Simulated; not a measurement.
# ClS2Cr, a composed functional: a self-consistent calculation at fixed positions

Program: an electronic-structure code (development build), plane waves with its own PAW datasets. The cell is a known structure type with other elements put in, then strained and with its atoms displaced. It was generated, and needn't be a real material.

## Input

Lengths are in Å, energies in eV and positions fractional. Keys for the starting density, mixing and convergence are left out.

```yaml
crystal:
  lattice:
    - [3.554447, -0.001415, 0.015031]
    - [-1.778449, 3.076486, -0.012433]
    - [-1.74659, 1.014237, 7.333898]
  atoms:
    - { symbol: Cl, position: [0.155524, 0.808389, 0.503813], spin: 0.0 }
    - { symbol: S, position: [0.408539, 0.626619, 0.182437], spin: 0.0 }
    - { symbol: Cr, position: [0.000137, 0.968044, 0.01308], spin: 3.0 }
    - { symbol: S, position: [0.607, 0.351793, 0.839854], spin: 0.0 }
kpoints:
  mp_grid: { grid: [4, 4, 1], shift: [0, 0, 0] }
magnetization:
  spin_polarized: true
scf:
  occupations: { method: fermi_dirac }
hamiltonian:
  pseudopotentials: { kind: paw }
  xc:
    exchange: pbe
    correlation: pbe
    exx: { coeff: 0.483, omega: 0.312 }
basis:
  ecutwfc: 420
```

## Result

The hybrid ran on the mesh above. Its free energy and density were then corrected to a 6×6×3 mesh, by adding the change that a PBE run showed between the two meshes.

- Free energy: -6263.3013 eV per cell, -1565.8253 eV per atom (its zero depends on the PAW datasets)
- Valence electrons: 33
- k-points at the start of the run: 10
- Spin: collinear
- Total spin moment of the cell: about 1.1 μB

Electrons near each atom are the smooth valence density's integral over a sphere (radii in Å: Cl 1.28, S 1.32, Cr 1.40). The spheres may overlap, only waves up to 11 Å⁻¹ are summed, and the values aren't ionic charges. The spin moments are the program's own, from other spheres that don't overlap.

| Atom | Electrons | Spin moment, μB |
|---|---|---|
| Cl 1 | 5.93 | -0.76 |
| S 2 | 5.29 | -0.51 |
| Cr 3 | 13.39 | 2.94 |
| S 4 | 5.26 | -0.52 |

Long-wave Fourier components of the smooth valence density, as its integral over the cell times exp(-iG·r), in electrons:

| h k l | d, Å | Re | Im |
|---|---|---|---|
| 0 0 1 | 7.343 | 11.5 | -1.24 |
| 0 0 2 | 3.671 | 11.0 | -1.40 |
| 1 0 0 | 3.049 | 7.15 | -2.79 |
| 0 1 0 | 3.047 | 7.01 | 4.85 |
| 1 -1 -1 | 3.045 | 6.89 | 2.04 |
| 1 -1 0 | 2.972 | 7.43 | -4.74 |
| 0 1 1 | 2.960 | 9.71 | -1.91 |
| 1 0 -1 | 2.959 | 7.78 | 3.55 |
| 1 0 1 | 2.692 | 3.23 | 2.27 |
| 0 1 -1 | 2.689 | 3.28 | -0.74 |
| 1 -1 -2 | 2.677 | 3.40 | -2.84 |
| 1 -1 1 | 2.534 | 12.7 | -0.77 |
| 0 1 2 | 2.518 | 12.7 | 2.27 |
| 1 0 -2 | 2.516 | 12.8 | -0.40 |

This state isn't known to be the ground state.
